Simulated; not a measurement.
# Tl2Au2P2Mg6, r2SCAN: a self-consistent calculation at fixed positions

Program: an electronic-structure code (development build), plane waves with its own PAW datasets. The cell is a known structure type with other elements put in, then strained and with its atoms displaced. It was generated, and needn't be a real material.

## Input

Lengths are in Å, energies in eV and positions fractional. Keys for the starting density, mixing and convergence are left out.

```yaml
crystal:
  lattice:
    - [5.386155, 3.127401, 0.158937]
    - [5.729006, -3.712889, 0.079353]
    - [-1.727301, -3.407387, -6.975167]
  atoms:
    - { symbol: Tl, position: [0.034414, 0.292481, 0.761918] }
    - { symbol: Tl, position: [0.933132, 0.715641, 0.231961] }
    - { symbol: Au, position: [0.220339, 0.76015, 0.995971] }
    - { symbol: Au, position: [0.74406, 0.246595, 0.99836] }
    - { symbol: P, position: [0.378158, 0.037121, 0.342943] }
    - { symbol: P, position: [0.6163, 0.975388, 0.64919] }
    - { symbol: Mg, position: [0.414911, 0.237179, 0.198203] }
    - { symbol: Mg, position: [0.571265, 0.765309, 0.806823] }
    - { symbol: Mg, position: [0.987514, 0.802173, 0.677504] }
    - { symbol: Mg, position: [0.524495, 0.674616, 0.333314] }
    - { symbol: Mg, position: [0.002047, 0.209779, 0.318536] }
    - { symbol: Mg, position: [0.486024, 0.315969, 0.682406] }
kpoints:
  mp_grid: { grid: [4, 3, 3], shift: [0.0, 0.0, 0.0] }
magnetization:
  spin_polarized: false
scf:
  occupations: { method: gaussian, width: 0.0244 }
  lower_state_search: "off"
hamiltonian:
  pseudopotentials: { kind: paw }
  xc: r2scan
basis:
  ecutwfc: 500
```

## Result

- Free energy: -62312.5340 eV per cell, -5192.7112 eV per atom (its zero depends on the PAW datasets)
- Energy extrapolated to zero smearing: -62312.5335 eV per cell
- Valence electrons: 134
- k-points at the start of the run: 19
- Spin: not polarised

Electrons near each atom are the smooth valence density's integral over a sphere (radii in Å: Tl 1.40, Au 1.40, P 1.39, Mg 1.40). The spheres may overlap, only waves up to 11 Å⁻¹ are summed, and the values aren't ionic charges.

| Atom | Electrons |
|---|---|
| Tl 1 | 11.28 |
| Tl 2 | 11.28 |
| Au 3 | 17.97 |
| Au 4 | 18.00 |
| P 5 | 5.43 |
| P 6 | 5.36 |
| Mg 7 | 9.40 |
| Mg 8 | 9.18 |
| Mg 9 | 9.72 |
| Mg 10 | 9.22 |
| Mg 11 | 9.60 |
| Mg 12 | 9.51 |

Long-wave Fourier components of the smooth valence density, as its integral over the cell times exp(-iG·r), in electrons:

| h k l | d, Å | Re | Im |
|---|---|---|---|
| 0 0 1 | 6.891 | 21.9 | 0.76 |
| 0 1 0 | 5.828 | 2.96 | -0.63 |
| 1 0 -1 | 5.411 | 6.69 | -0.13 |
| 1 1 0 | 5.307 | 15.2 | 1.85 |
| 0 1 1 | 5.262 | -0.03 | 0.41 |
| 1 1 -1 | 4.942 | 28.6 | 0.42 |
| 1 0 0 | 4.818 | 1.29 | 2.55 |
| 0 1 -1 | 3.926 | -0.91 | -0.34 |
| 1 0 -2 | 3.854 | -2.36 | 0.86 |
| 1 1 1 | 3.722 | 20.0 | 5.17 |
| 0 0 2 | 3.446 | -21.0 | 1.27 |
| 0 1 2 | 3.432 | -2.91 | 0.90 |
| 1 -1 -1 | 3.405 | -20.1 | -0.78 |
| 1 2 0 | 3.394 | -5.59 | 0.91 |

This state isn't known to be the ground state.
